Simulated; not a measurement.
# RhCa2H6, a composed functional: a self-consistent calculation at fixed positions

Program: an electronic-structure code (development build), plane waves with its own PAW datasets. The cell is a known structure type with other elements put in, then strained and with its atoms displaced. It was generated, and needn't be a real material.

## Input

Lengths are in Å, energies in eV and positions fractional. Keys for the starting density, mixing and convergence are left out.

```yaml
crystal:
  lattice:
    - [0.001331, 3.696664, 3.694163]
    - [3.707226, 0.009239, 3.686256]
    - [3.7139, 3.69543, 0.002565]
  atoms:
    - { symbol: Rh, position: [0.98717, 0.991584, 0.994487] }
    - { symbol: Ca, position: [0.190144, 0.263003, 0.238097] }
    - { symbol: Ca, position: [0.7657, 0.783558, 0.756898] }
    - { symbol: H, position: [0.799201, 0.260876, 0.247521] }
    - { symbol: H, position: [0.247002, 0.77728, 0.212355] }
    - { symbol: H, position: [0.252848, 0.789051, 0.797259] }
    - { symbol: H, position: [0.743567, 0.236412, 0.810926] }
    - { symbol: H, position: [0.217754, 0.198982, 0.815804] }
    - { symbol: H, position: [0.784938, 0.781053, 0.251584] }
kpoints:
  mp_grid: { grid: [4, 4, 4], shift: [0.0, 0.5, 0.5] }
magnetization:
  spin_polarized: false
scf:
  occupations: { method: fermi_dirac, width: 0.0249 }
  lower_state_search: "off"
hamiltonian:
  pseudopotentials: { kind: paw }
  xc: { exchange: r2scan, correlation: pbe }
basis:
  ecutwfc: 500
```

## Result

- Free energy: -10158.6386 eV per cell, -1128.7376 eV per atom (its zero depends on the PAW datasets)
- Energy extrapolated to zero smearing: -10158.6362 eV per cell
- Valence electrons: 43
- k-points at the start of the run: 32
- Spin: not polarised

Electrons near each atom are the smooth valence density's integral over a sphere (radii in Å: Rh 1.40, Ca 1.40, H 0.66). The spheres may overlap, only waves up to 11 Å⁻¹ are summed, and the values aren't ionic charges.

| Atom | Electrons |
|---|---|
| Rh 1 | 17.06 |
| Ca 2 | 8.44 |
| Ca 3 | 8.38 |
| H 4 | 0.66 |
| H 5 | 0.66 |
| H 6 | 0.76 |
| H 7 | 0.73 |
| H 8 | 0.72 |
| H 9 | 0.76 |

Long-wave Fourier components of the smooth valence density, as its integral over the cell times exp(-iG·r), in electrons:

| h k l | d, Å | Re | Im |
|---|---|---|---|
| 1 1 1 | 4.274 | 8.98 | 2.09 |
| 1 0 0 | 4.272 | 17.3 | 1.54 |
| 0 0 1 | 4.270 | 15.3 | 0.31 |
| 0 1 0 | 4.259 | 15.0 | 0.55 |
| 0 1 1 | 3.710 | 1.29 | 2.89 |
| 1 0 1 | 3.691 | 1.74 | -1.24 |
| 1 1 0 | 3.689 | 1.69 | 1.16 |
| 1 1 2 | 2.620 | 17.2 | 2.62 |
| 1 0 -1 | 2.618 | 17.9 | 1.54 |
| 1 2 1 | 2.614 | 17.1 | 1.54 |
| 1 -1 0 | 2.614 | 17.5 | 2.83 |
| 2 1 1 | 2.613 | 15.8 | 3.02 |
| 0 1 -1 | 2.606 | 18.1 | -1.79 |
| 0 1 2 | 2.237 | 6.37 | 1.23 |

This state isn't known to be the ground state.
